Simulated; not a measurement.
# Mg2Na2O6B2, r2SCAN: a self-consistent calculation at fixed positions

Program: an electronic-structure code (development build), plane waves with its own PAW datasets. The cell is disordered. It was generated, and needn't be a real material.

## Input

Lengths are in Å, energies in eV and positions fractional. Keys for the starting density, mixing and convergence are left out.

```yaml
crystal:
  lattice:
    - [5.501828, -0.130048, 0.884392]
    - [-0.068452, 5.244905, -0.321611]
    - [-1.218278, -0.77644, 4.414091]
  atoms:
    - { symbol: Mg, position: [0.702033, 0.556591, 0.008785] }
    - { symbol: Mg, position: [0.422402, 0.904301, 0.290569] }
    - { symbol: Na, position: [0.002707, 0.114856, 0.90556] }
    - { symbol: Na, position: [0.404347, 0.434929, 0.459365] }
    - { symbol: O, position: [0.728382, 0.173, 0.265141] }
    - { symbol: O, position: [0.087037, 0.112266, 0.417306] }
    - { symbol: O, position: [0.94431, 0.427143, 0.338161] }
    - { symbol: O, position: [0.714883, 0.773062, 0.655739] }
    - { symbol: O, position: [0.295936, 0.778772, 0.821841] }
    - { symbol: O, position: [0.976934, 0.757305, 0.491499] }
    - { symbol: B, position: [0.048698, 0.525396, 0.732727] }
    - { symbol: B, position: [0.543187, 0.027898, 0.858957] }
kpoints:
  mp_grid: { grid: [3, 4, 4], shift: [0.5, 0.0, 0.0] }
magnetization:
  spin_polarized: false
scf:
  occupations: { method: fermi_dirac }
  lower_state_search: "off"
hamiltonian:
  pseudopotentials: { kind: paw }
  xc: r2scan
basis:
  ecutwfc: 500
```

## Result

- Free energy: -10538.2000 eV per cell, -878.1833 eV per atom (its zero depends on the PAW datasets)
- Energy extrapolated to zero smearing: -10538.1630 eV per cell
- Valence electrons: 80
- k-points at the start of the run: 26
- Spin: not polarised

Electrons near each atom are the smooth valence density's integral over a sphere (radii in Å: Mg 1.40, Na 1.40, O 0.95, B 1.15). The spheres may overlap, only waves up to 11 Å⁻¹ are summed, and the values aren't ionic charges.

| Atom | Electrons |
|---|---|
| Mg 1 | 8.97 |
| Mg 2 | 9.09 |
| Na 3 | 8.58 |
| Na 4 | 8.53 |
| O 5 | 5.55 |
| O 6 | 5.49 |
| O 7 | 5.57 |
| O 8 | 5.61 |
| O 9 | 5.64 |
| O 10 | 5.49 |
| B 11 | 2.50 |
| B 12 | 2.47 |

Long-wave Fourier components of the smooth valence density, as its integral over the cell times exp(-iG·r), in electrons:

| h k l | d, Å | Re | Im |
|---|---|---|---|
| 1 0 0 | 5.530 | 3.02 | 4.85 |
| 0 1 0 | 5.112 | 1.82 | 4.47 |
| 0 0 1 | 4.498 | -7.48 | -5.80 |
| 1 -1 0 | 3.894 | 2.17 | 1.59 |
| 0 1 -1 | 3.838 | 11.5 | -0.27 |
| 1 0 -1 | 3.709 | -2.09 | 3.13 |
| 1 1 0 | 3.627 | 3.41 | -14.8 |
| 1 0 1 | 3.304 | 1.03 | 12.0 |
| 1 1 -1 | 3.224 | 8.62 | -15.8 |
| 1 -1 1 | 3.086 | -4.88 | 9.92 |
| 0 1 1 | 3.050 | -7.18 | -1.26 |
| 1 -1 -1 | 2.820 | -1.38 | -11.3 |
| 2 0 0 | 2.765 | 6.51 | 5.76 |
| 0 2 0 | 2.556 | 3.56 | -1.63 |

This state isn't known to be the ground state.
